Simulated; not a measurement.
# Li2Bi2F12O4Si8N8, RPBE: a self-consistent calculation at fixed positions

Program: an electronic-structure code (development build), plane waves with its own PAW datasets. The cell is a stack of two films. It was generated, and needn't be a real material.

## Input

Lengths are in Å, energies in eV and positions fractional. Keys for the starting density, mixing and convergence are left out.

```yaml
crystal:
  lattice:
    - [5.444773, 0.003341, 0.000677]
    - [0.003116, 5.088534, -0.000375]
    - [0.002232, -0.001327, 17.962312]
  atoms:
    - { symbol: Li, position: [0.427871, 0.484788, 0.212014] }
    - { symbol: Li, position: [0.001995, 0.991718, 0.431085] }
    - { symbol: Bi, position: [0.940965, 0.978731, 0.203136] }
    - { symbol: Bi, position: [0.498335, 0.493183, 0.439902] }
    - { symbol: F, position: [0.522346, 0.765781, 0.029538] }
    - { symbol: F, position: [0.078424, 0.282527, 0.25705] }
    - { symbol: F, position: [0.455314, 0.300368, 0.074148] }
    - { symbol: F, position: [0.998785, 0.805604, 0.302229] }
    - { symbol: F, position: [0.238232, 0.867429, 0.17111] }
    - { symbol: F, position: [0.81367, 0.390212, 0.394616] }
    - { symbol: F, position: [0.787829, 0.684832, 0.154728] }
    - { symbol: F, position: [0.345219, 0.177683, 0.388055] }
    - { symbol: F, position: [0.862994, 0.166743, 0.10855] }
    - { symbol: F, position: [0.453889, 0.677017, 0.334892] }
    - { symbol: F, position: [0.050023, 0.623693, 0.017639] }
    - { symbol: F, position: [0.631887, 0.108888, 0.24152] }
    - { symbol: O, position: [0.510235, 0.664338, 0.661808] }
    - { symbol: O, position: [0.963738, 0.68254, 0.903976] }
    - { symbol: O, position: [0.715435, 0.137699, 0.556508] }
    - { symbol: O, position: [0.201307, 0.154958, 0.794363] }
    - { symbol: Si, position: [0.799034, 0.599934, 0.691608] }
    - { symbol: Si, position: [0.241242, 0.591229, 0.938772] }
    - { symbol: Si, position: [0.46261, 0.121745, 0.524816] }
    - { symbol: Si, position: [0.903273, 0.075273, 0.772438] }
    - { symbol: Si, position: [0.309473, 0.594774, 0.607788] }
    - { symbol: Si, position: [0.719555, 0.617796, 0.851722] }
    - { symbol: Si, position: [0.995385, 0.078453, 0.613189] }
    - { symbol: Si, position: [0.418554, 0.107633, 0.860776] }
    - { symbol: "N", position: [0.880606, 0.26957, 0.693439] }
    - { symbol: "N", position: [0.309631, 0.236513, 0.948001] }
    - { symbol: "N", position: [0.36984, 0.75432, 0.525403] }
    - { symbol: "N", position: [0.842631, 0.736631, 0.775443] }
    - { symbol: "N", position: [0.247658, 0.28018, 0.583979] }
    - { symbol: "N", position: [0.700918, 0.265164, 0.839663] }
    - { symbol: "N", position: [0.036384, 0.76597, 0.628619] }
    - { symbol: "N", position: [0.449072, 0.753614, 0.873075] }
kpoints:
  mp_grid: { grid: [4, 4, 1], shift: [0.5, 0.0, 0.5] }
magnetization:
  spin_polarized: false
scf:
  occupations: { method: gaussian, width: 0.2116 }
  lower_state_search: "off"
hamiltonian:
  pseudopotentials: { kind: paw }
  xc: rpbe
total_charge: -1
basis:
  ecutwfc: 420
```

## Result

- Free energy: -45430.7667 eV per cell, -1261.9657 eV per atom (its zero depends on the PAW datasets)
- Energy extrapolated to zero smearing: -45430.5756 eV per cell
- Valence electrons: 217
- k-points at the start of the run: 8
- Spin: not polarised

Electrons near each atom are the smooth valence density's integral over a sphere (radii in Å: Li 1.40, Bi 1.40, F 0.96, O 0.95, Si 1.40, N 1.02). The spheres may overlap, only waves up to 11 Å⁻¹ are summed, and the values aren't ionic charges.

| Atom | Electrons |
|---|---|
| Li 1 | 2.32 |
| Li 2 | 2.30 |
| Bi 3 | 13.91 |
| Bi 4 | 13.27 |
| F 5 | 6.48 |
| F 6 | 6.75 |
| F 7 | 6.43 |
| F 8 | 6.73 |
| F 9 | 6.83 |
| F 10 | 6.75 |
| F 11 | 6.74 |
| F 12 | 6.73 |
| F 13 | 6.68 |
| F 14 | 6.67 |
| F 15 | 6.69 |
| F 16 | 6.76 |
| O 17 | 6.03 |
| O 18 | 5.91 |
| O 19 | 5.97 |
| O 20 | 5.87 |
| Si 21 | 5.53 |
| Si 22 | 5.01 |
| Si 23 | 5.85 |
| Si 24 | 5.26 |
| Si 25 | 6.77 |
| Si 26 | 6.18 |
| Si 27 | 5.20 |
| Si 28 | 5.30 |
| N 29 | 5.27 |
| N 30 | 4.77 |
| N 31 | 5.11 |
| N 32 | 5.45 |
| N 33 | 5.31 |
| N 34 | 5.14 |
| N 35 | 5.30 |
| N 36 | 5.26 |

Long-wave Fourier components of the smooth valence density, as its integral over the cell times exp(-iG·r), in electrons:

| h k l | d, Å | Re | Im |
|---|---|---|---|
| 0 0 1 | 17.962 | -2.05 | -18.0 |
| 0 0 2 | 8.981 | -10.5 | -2.86 |
| 0 0 3 | 5.987 | -10.5 | 6.80 |
| 1 0 0 | 5.445 | -0.97 | 3.53 |
| 1 0 1 | 5.211 | 14.9 | -0.04 |
| 1 0 -1 | 5.210 | 13.3 | 5.63 |
| 0 1 0 | 5.088 | 0.29 | 3.63 |
| 0 1 -1 | 4.896 | 8.86 | 21.8 |
| 0 1 1 | 4.896 | 4.78 | 1.15 |
| 1 0 2 | 4.657 | -22.9 | -30.0 |
| 1 0 -2 | 4.655 | -37.2 | -0.74 |
| 0 0 4 | 4.491 | -12.2 | 4.43 |
| 0 1 -2 | 4.428 | -25.9 | 15.5 |
| 0 1 2 | 4.427 | -18.8 | -16.7 |

This state isn't known to be the ground state.
